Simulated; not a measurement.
# RhSe2, r2SCAN: a self-consistent calculation at fixed positions

Program: an electronic-structure code (development build), plane waves with its own PAW datasets. The cell is a known structure type with other elements put in, then strained and with its atoms displaced. It was generated, and needn't be a real material.

## Input

Lengths are in Å, energies in eV and positions fractional. Keys for the starting density, mixing and convergence are left out.

```yaml
crystal:
  lattice:
    - [3.567849, 0.019613, -0.016964]
    - [-1.76694, 3.166039, -0.032871]
    - [-0.023491, -0.066121, 5.148777]
  atoms:
    - { symbol: Rh, position: [0.0108, 0.037925, 0.992951] }
    - { symbol: Se, position: [0.275807, 0.617493, 0.273985] }
    - { symbol: Se, position: [0.644907, 0.326556, 0.72249] }
kpoints:
  mp_grid: { grid: [6, 6, 4], shift: [0.0, 0.5, 0.0] }
magnetization:
  spin_polarized: false
scf:
  occupations: { method: cold, width: 0.1937 }
  lower_state_search: "off"
hamiltonian:
  pseudopotentials: { kind: paw }
  xc: r2scan
basis:
  ecutwfc: 500
```

## Result

- Free energy: -17372.4916 eV per cell, -5790.8305 eV per atom (its zero depends on the PAW datasets)
- Energy extrapolated to zero smearing: -17372.4950 eV per cell
- Valence electrons: 49
- k-points at the start of the run: 72
- Spin: not polarised

Electrons near each atom are the smooth valence density's integral over a sphere (radii in Å: Rh 1.40, Se 1.40). The spheres may overlap, only waves up to 11 Å⁻¹ are summed, and the values aren't ionic charges.

| Atom | Electrons |
|---|---|
| Rh 1 | 16.41 |
| Se 2 | 15.06 |
| Se 3 | 15.05 |

Long-wave Fourier components of the smooth valence density, as its integral over the cell times exp(-iG·r), in electrons:

| h k l | d, Å | Re | Im |
|---|---|---|---|
| 0 0 1 | 5.147 | 9.87 | 0.58 |
| 0 1 0 | 3.175 | -2.63 | -5.05 |
| 1 0 0 | 3.125 | 2.40 | -2.95 |
| 1 -1 0 | 3.096 | 0.19 | 1.08 |
| 0 1 -1 | 2.734 | -4.30 | -5.08 |
| 1 0 -1 | 2.696 | 28.6 | 3.48 |
| 0 1 1 | 2.672 | 26.7 | 1.37 |
| 1 -1 1 | 2.659 | 28.0 | 3.64 |
| 1 -1 -1 | 2.648 | -6.17 | 0.24 |
| 1 0 1 | 2.647 | -6.62 | -4.56 |
| 0 0 2 | 2.574 | -9.20 | 0.42 |
| 0 1 -2 | 2.025 | 19.4 | -0.21 |
| 1 0 -2 | 2.007 | 7.93 | -0.74 |
| 1 -1 2 | 1.984 | 9.04 | 1.94 |

This state isn't known to be the ground state.
